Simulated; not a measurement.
# Fe2Br4Pd2, a composed functional: a self-consistent calculation at fixed positions

Program: an electronic-structure code (development build), plane waves with its own PAW datasets. The cell is a known structure type with other elements put in, at an estimated volume. It was generated, and needn't be a real material.

## Input

Lengths are in Å, energies in eV and positions fractional. Keys for the starting density, mixing and convergence are left out.

```yaml
crystal:
  lattice:
    - [1.909454, 3.30727, 0.0]
    - [-1.909454, 3.30727, 0.0]
    - [0.0, 0.0, 15.57597]
  atoms:
    - { symbol: Fe, position: [0.0, 0.0, 0.0] }
    - { symbol: Fe, position: [0.0, 0.0, 0.5] }
    - { symbol: Br, position: [0.3333, 0.3334, 0.0833] }
    - { symbol: Br, position: [0.6666, 0.6667, 0.5833] }
    - { symbol: Br, position: [0.3333, 0.3334, 0.4167] }
    - { symbol: Br, position: [0.6667, 0.6667, 0.9167] }
    - { symbol: Pd, position: [0.3333, 0.3334, 0.25] }
    - { symbol: Pd, position: [0.6666, 0.6667, 0.75] }
kpoints:
  mp_grid: { grid: [3, 3, 1], shift: [0, 0, 0] }
magnetization:
  spin_polarized: false
scf:
  occupations: { method: gaussian, width: 0.1271 }
hamiltonian:
  pseudopotentials: { kind: paw }
  xc: { exchange: pbe, correlation: pbe, exx: { coeff: 0.445 } }
total_charge: 2
basis:
  ecutwfc: 420
```

## Result

The hybrid ran on the mesh above. Its free energy and density were then corrected to a 5×5×2 mesh, by adding the change that a PBE run showed between the two meshes.

- Free energy: -34068.6877 eV per cell, -4258.5860 eV per atom (its zero depends on the PAW datasets)
- Valence electrons: 94
- k-points at the start of the run: 5
- Spin: not polarised

Electrons near each atom are the smooth valence density's integral over a sphere (radii in Å: Fe 1.40, Br 1.40, Pd 1.40). The spheres may overlap, only waves up to 11 Å⁻¹ are summed, and the values aren't ionic charges.

| Atom | Electrons |
|---|---|
| Fe 1 | 15.15 |
| Fe 2 | 15.15 |
| Br 3 | 6.09 |
| Br 4 | 6.09 |
| Br 5 | 6.09 |
| Br 6 | 6.09 |
| Pd 7 | 16.78 |
| Pd 8 | 16.78 |

Long-wave Fourier components of the smooth valence density, as its integral over the cell times exp(-iG·r), in electrons:

| h k l | d, Å | Re | Im |
|---|---|---|---|
| 0 0 2 | 7.788 | 8.78 | 0.00 |
| 0 0 4 | 3.894 | 44.8 | 0.00 |
| 0 1 0 | 3.307 | 4.80 | 0.04 |
| 1 0 0 | 3.307 | 4.80 | -0.04 |
| 1 1 0 | 3.307 | 4.81 | 0.00 |
| 0 1 1 | 3.235 | -26.8 | -0.01 |
| 0 1 -1 | 3.235 | 26.8 | 0.01 |
| 1 0 1 | 3.235 | -26.8 | 0.01 |
| 1 0 -1 | 3.235 | 26.8 | -0.01 |
| 1 1 1 | 3.235 | 26.7 | 0.00 |
| 1 1 -1 | 3.235 | -26.7 | 0.00 |
| 0 1 2 | 3.044 | 31.7 | -0.04 |
| 0 1 -2 | 3.044 | 31.7 | -0.04 |
| 1 0 2 | 3.044 | 31.7 | 0.04 |

This state isn't known to be the ground state.
